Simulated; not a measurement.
# In2Ge2O7, a composed functional: a self-consistent calculation at fixed positions

Program: an electronic-structure code (development build), plane waves with its own PAW datasets. The cell is strained, with displaced atoms. It was generated, and needn't be a real material.

## Input

Lengths are in Å, energies in eV and positions fractional. Keys for the starting density, mixing and convergence are left out.

```yaml
crystal:
  lattice:
    - [3.245683, 4.232307, 0.05351]
    - [3.264854, -4.246832, -0.022062]
    - [1.01988, -0.043686, -4.681509]
  atoms:
    - { symbol: In, position: [0.304883, 0.690167, 0.002321] }
    - { symbol: In, position: [0.688908, 0.321342, 0.986198] }
    - { symbol: Ge, position: [0.23, 0.241126, 0.606323] }
    - { symbol: Ge, position: [0.766578, 0.756786, 0.407346] }
    - { symbol: O, position: [0.987722, 0.996381, 0.50296] }
    - { symbol: O, position: [0.400645, 0.406421, 0.272232] }
    - { symbol: O, position: [0.609826, 0.605825, 0.721383] }
    - { symbol: O, position: [0.400699, 0.071496, 0.789025] }
    - { symbol: O, position: [0.930718, 0.59203, 0.21093] }
    - { symbol: O, position: [0.590395, 0.918526, 0.219012] }
    - { symbol: O, position: [0.085474, 0.40666, 0.790682] }
kpoints:
  mp_grid: { grid: [4, 4, 4], shift: [0.0, 0.5, 0.0] }
magnetization:
  spin_polarized: false
scf:
  occupations: { method: fermi_dirac, width: 0.0159 }
  lower_state_search: "off"
hamiltonian:
  pseudopotentials: { kind: paw }
  xc:
    exchange: { pbe: { weight: 1.0, kappa: 1.115, mu: 0.2254 } }
    correlation: pbesol
basis:
  ecutwfc: 420
```

## Result

- Free energy: -23836.8087 eV per cell, -2166.9826 eV per atom (its zero depends on the PAW datasets)
- Energy extrapolated to zero smearing: -23836.8087 eV per cell
- Valence electrons: 96
- k-points at the start of the run: 32
- Spin: not polarised

Electrons near each atom are the smooth valence density's integral over a sphere (radii in Å: In 1.40, Ge 1.40, O 0.95). The spheres may overlap, only waves up to 11 Å⁻¹ are summed, and the values aren't ionic charges.

| Atom | Electrons |
|---|---|
| In 1 | 11.89 |
| In 2 | 11.79 |
| Ge 3 | 15.85 |
| Ge 4 | 16.24 |
| O 5 | 5.96 |
| O 6 | 5.88 |
| O 7 | 6.00 |
| O 8 | 5.89 |
| O 9 | 5.89 |
| O 10 | 5.86 |
| O 11 | 5.96 |

Long-wave Fourier components of the smooth valence density, as its integral over the cell times exp(-iG·r), in electrons:

| h k l | d, Å | Re | Im |
|---|---|---|---|
| 0 1 0 | 5.093 | -9.83 | 1.06 |
| 1 0 0 | 5.090 | -7.23 | -0.14 |
| 0 0 1 | 4.686 | -0.91 | 1.44 |
| 1 -1 0 | 4.239 | 14.4 | 0.01 |
| 0 1 1 | 3.800 | 5.38 | -0.33 |
| 1 0 1 | 3.751 | 3.76 | -1.34 |
| 1 0 -1 | 3.208 | -25.0 | -1.72 |
| 1 1 0 | 3.184 | -15.0 | -0.42 |
| 0 1 -1 | 3.179 | -26.7 | -0.87 |
| 1 -1 -1 | 3.172 | -35.4 | -1.81 |
| 1 -1 1 | 3.116 | -34.6 | -0.16 |
| 1 1 1 | 2.933 | 32.7 | -0.89 |
| 1 -2 0 | 2.584 | 8.45 | 0.96 |
| 2 -1 0 | 2.583 | 11.9 | 1.68 |

This state isn't known to be the ground state.
